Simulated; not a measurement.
# Bi4Sb4Cd16Zn, r2SCAN: a self-consistent calculation at fixed positions

Program: an electronic-structure code (development build), plane waves with its own PAW datasets. The cell is a crystal's, with a point defect. It was generated, and needn't be a real material.

## Input

Lengths are in Å, energies in eV and positions fractional. Keys for the starting density, mixing and convergence are left out.

```yaml
crystal:
  lattice:
    - [1.998937, 8.980038, 7.137397]
    - [6.675655, 0.019108, 0.02868]
    - [-1.964742, 2.924451, -7.059852]
  atoms:
    - { symbol: Bi, position: [0.388891, 0.763914, 0.885811] }
    - { symbol: Bi, position: [0.883098, 0.751916, 0.372756] }
    - { symbol: Bi, position: [0.130831, 0.257984, 0.629005] }
    - { symbol: Bi, position: [0.620152, 0.255282, 0.128541] }
    - { symbol: Sb, position: [0.000558, 0.003561, 0.007716] }
    - { symbol: Sb, position: [0.507172, 0.997673, 0.508561] }
    - { symbol: Sb, position: [0.245603, 0.494594, 0.245812] }
    - { symbol: Sb, position: [0.75241, 0.51381, 0.746542] }
    - { symbol: Cd, position: [0.499957, 0.976687, 0.197646] }
    - { symbol: Cd, position: [0.001471, 0.964139, 0.695499] }
    - { symbol: Cd, position: [0.096484, 0.533093, 0.403423] }
    - { symbol: Cd, position: [0.600451, 0.533202, 0.909734] }
    - { symbol: Cd, position: [0.005171, 0.039174, 0.306063] }
    - { symbol: Cd, position: [0.494898, 0.026557, 0.810862] }
    - { symbol: Cd, position: [0.415503, 0.482315, 0.099281] }
    - { symbol: Cd, position: [0.907139, 0.444465, 0.589706] }
    - { symbol: Cd, position: [0.169606, 0.179683, 0.048237] }
    - { symbol: Cd, position: [0.675789, 0.172823, 0.550007] }
    - { symbol: Cd, position: [0.368987, 0.312898, 0.493691] }
    - { symbol: Cd, position: [0.869979, 0.31247, 0.992673] }
    - { symbol: Cd, position: [0.324977, 0.829295, 0.441269] }
    - { symbol: Cd, position: [0.83244, 0.837726, 0.955518] }
    - { symbol: Cd, position: [0.138562, 0.687083, 0.018007] }
    - { symbol: Cd, position: [0.631599, 0.671205, 0.498819] }
    - { symbol: Zn, position: [0.335424, 0.286257, 0.812596] }
kpoints:
  mp_grid: { grid: [2, 3, 3], shift: [0.0, 0.5, 0.5] }
magnetization:
  spin_polarized: false
scf:
  occupations: { method: fermi_dirac }
  lower_state_search: "off"
hamiltonian:
  pseudopotentials: { kind: paw }
  xc: r2scan
basis:
  ecutwfc: 500
```

## Result

- Free energy: -211226.4355 eV per cell, -8449.0574 eV per atom (its zero depends on the PAW datasets)
- Energy extrapolated to zero smearing: -211226.2654 eV per cell
- Valence electrons: 452
- k-points at the start of the run: 10
- Spin: not polarised

Electrons near each atom are the smooth valence density's integral over a sphere (radii in Å: Bi 1.40, Sb 1.40, Cd 1.40, Zn 1.40). The spheres may overlap, only waves up to 11 Å⁻¹ are summed, and the values aren't ionic charges.

| Atom | Electrons |
|---|---|
| Bi 1 | 13.18 |
| Bi 2 | 13.07 |
| Bi 3 | 13.19 |
| Bi 4 | 13.11 |
| Sb 5 | 14.32 |
| Sb 6 | 14.13 |
| Sb 7 | 13.97 |
| Sb 8 | 13.90 |
| Cd 9 | 19.11 |
| Cd 10 | 19.01 |
| Cd 11 | 19.10 |
| Cd 12 | 19.03 |
| Cd 13 | 19.13 |
| Cd 14 | 19.30 |
| Cd 15 | 19.20 |
| Cd 16 | 19.02 |
| Cd 17 | 19.14 |
| Cd 18 | 19.06 |
| Cd 19 | 19.09 |
| Cd 20 | 19.07 |
| Cd 21 | 19.03 |
| Cd 22 | 19.13 |
| Cd 23 | 19.11 |
| Cd 24 | 19.11 |
| Zn 25 | 11.83 |

Long-wave Fourier components of the smooth valence density, as its integral over the cell times exp(-iG·r), in electrons:

| h k l | d, Å | Re | Im |
|---|---|---|---|
| 1 0 0 | 11.023 | -5.71 | -10.6 |
| 0 0 1 | 7.344 | 5.67 | 4.33 |
| 1 0 -1 | 7.070 | 41.2 | 1.69 |
| 0 1 0 | 6.423 | 3.14 | -13.4 |
| 1 1 0 | 5.830 | -5.36 | 2.27 |
| 1 1 -1 | 5.569 | 9.76 | 12.3 |
| 2 0 0 | 5.511 | 49.0 | 6.26 |
| 1 0 1 | 5.460 | -32.6 | -9.05 |
| 0 1 -1 | 5.437 | -10.1 | -0.80 |
| 1 -1 0 | 5.306 | 9.83 | -0.83 |
| 2 0 -1 | 5.135 | 13.3 | 11.2 |
| 2 1 -1 | 4.607 | 6.67 | -10.2 |
| 2 1 0 | 4.426 | 61.8 | 8.68 |
| 0 1 1 | 4.396 | 12.8 | 0.35 |

This state isn't known to be the ground state.
